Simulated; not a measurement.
# Sr4Au4As6, a composed functional: a self-consistent calculation at fixed positions

Program: an electronic-structure code (development build), plane waves with its own PAW datasets. The cell is disordered. It was generated, and needn't be a real material.

## Input

Lengths are in Å, energies in eV and positions fractional. Keys for the starting density, mixing and convergence are left out.

```yaml
crystal:
  lattice:
    - [6.956638, -1.072397, -0.667403]
    - [0.431673, 7.118374, -0.176366]
    - [0.43796, 0.263012, 7.277372]
  atoms:
    - { symbol: Sr, position: [0.263365, 0.733733, 0.835063] }
    - { symbol: Sr, position: [0.848411, 0.177557, 0.4606] }
    - { symbol: Sr, position: [0.885412, 0.682465, 0.462708] }
    - { symbol: Sr, position: [0.952298, 0.354369, 0.00943] }
    - { symbol: Au, position: [0.240052, 0.436196, 0.509684] }
    - { symbol: Au, position: [0.562678, 0.3829, 0.774488] }
    - { symbol: Au, position: [0.413118, 0.769312, 0.265867] }
    - { symbol: Au, position: [0.539779, 0.118706, 0.083721] }
    - { symbol: As, position: [0.873568, 0.772193, 0.043719] }
    - { symbol: As, position: [0.22892, 0.159264, 0.770904] }
    - { symbol: As, position: [0.164591, 0.011214, 0.132555] }
    - { symbol: As, position: [0.350288, 0.088271, 0.444955] }
    - { symbol: As, position: [0.687022, 0.897442, 0.756489] }
    - { symbol: As, position: [0.546123, 0.425896, 0.299948] }
kpoints:
  mp_grid: { grid: [3, 3, 3], shift: [0.0, 0.5, 0.5] }
magnetization:
  spin_polarized: false
scf:
  occupations: { method: cold, width: 0.1626 }
  lower_state_search: "off"
hamiltonian:
  pseudopotentials: { kind: paw }
  xc: { exchange: { b88: 0.74, slater: 0.26 }, correlation: lda }
basis:
  ecutwfc: 420
```

## Result

- Free energy: -96161.4481 eV per cell, -6868.6749 eV per atom (its zero depends on the PAW datasets)
- Energy extrapolated to zero smearing: -96161.4510 eV per cell
- Valence electrons: 206
- k-points at the start of the run: 14
- Spin: not polarised

Electrons near each atom are the smooth valence density's integral over a sphere (radii in Å: Sr 1.40, Au 1.40, As 1.40). The spheres may overlap, only waves up to 11 Å⁻¹ are summed, and the values aren't ionic charges.

| Atom | Electrons |
|---|---|
| Sr 1 | 8.07 |
| Sr 2 | 8.07 |
| Sr 3 | 8.08 |
| Sr 4 | 8.07 |
| Au 5 | 17.90 |
| Au 6 | 17.78 |
| Au 7 | 17.80 |
| Au 8 | 17.82 |
| As 9 | 13.99 |
| As 10 | 14.05 |
| As 11 | 14.10 |
| As 12 | 13.96 |
| As 13 | 13.91 |
| As 14 | 13.97 |

Long-wave Fourier components of the smooth valence density, as its integral over the cell times exp(-iG·r), in electrons:

| h k l | d, Å | Re | Im |
|---|---|---|---|
| 0 0 1 | 7.289 | 2.75 | -9.22 |
| 0 1 0 | 7.105 | 13.9 | -15.2 |
| 1 0 0 | 7.037 | -36.3 | -18.9 |
| 1 -1 0 | 5.238 | 14.8 | -22.4 |
| 1 0 -1 | 5.165 | 13.5 | 10.8 |
| 0 1 1 | 5.117 | 35.7 | 3.85 |
| 0 1 -1 | 5.059 | 10.1 | 16.5 |
| 1 0 1 | 4.966 | -1.44 | 25.3 |
| 1 1 0 | 4.791 | -11.0 | 7.74 |
| 1 -1 -1 | 4.332 | 0.53 | -34.3 |
| 1 -1 1 | 4.179 | -15.9 | -3.07 |
| 1 1 -1 | 4.039 | 19.3 | 9.30 |
| 1 1 1 | 3.969 | -12.1 | -14.9 |
| 0 0 2 | 3.644 | -7.34 | 3.29 |

This state isn't known to be the ground state.
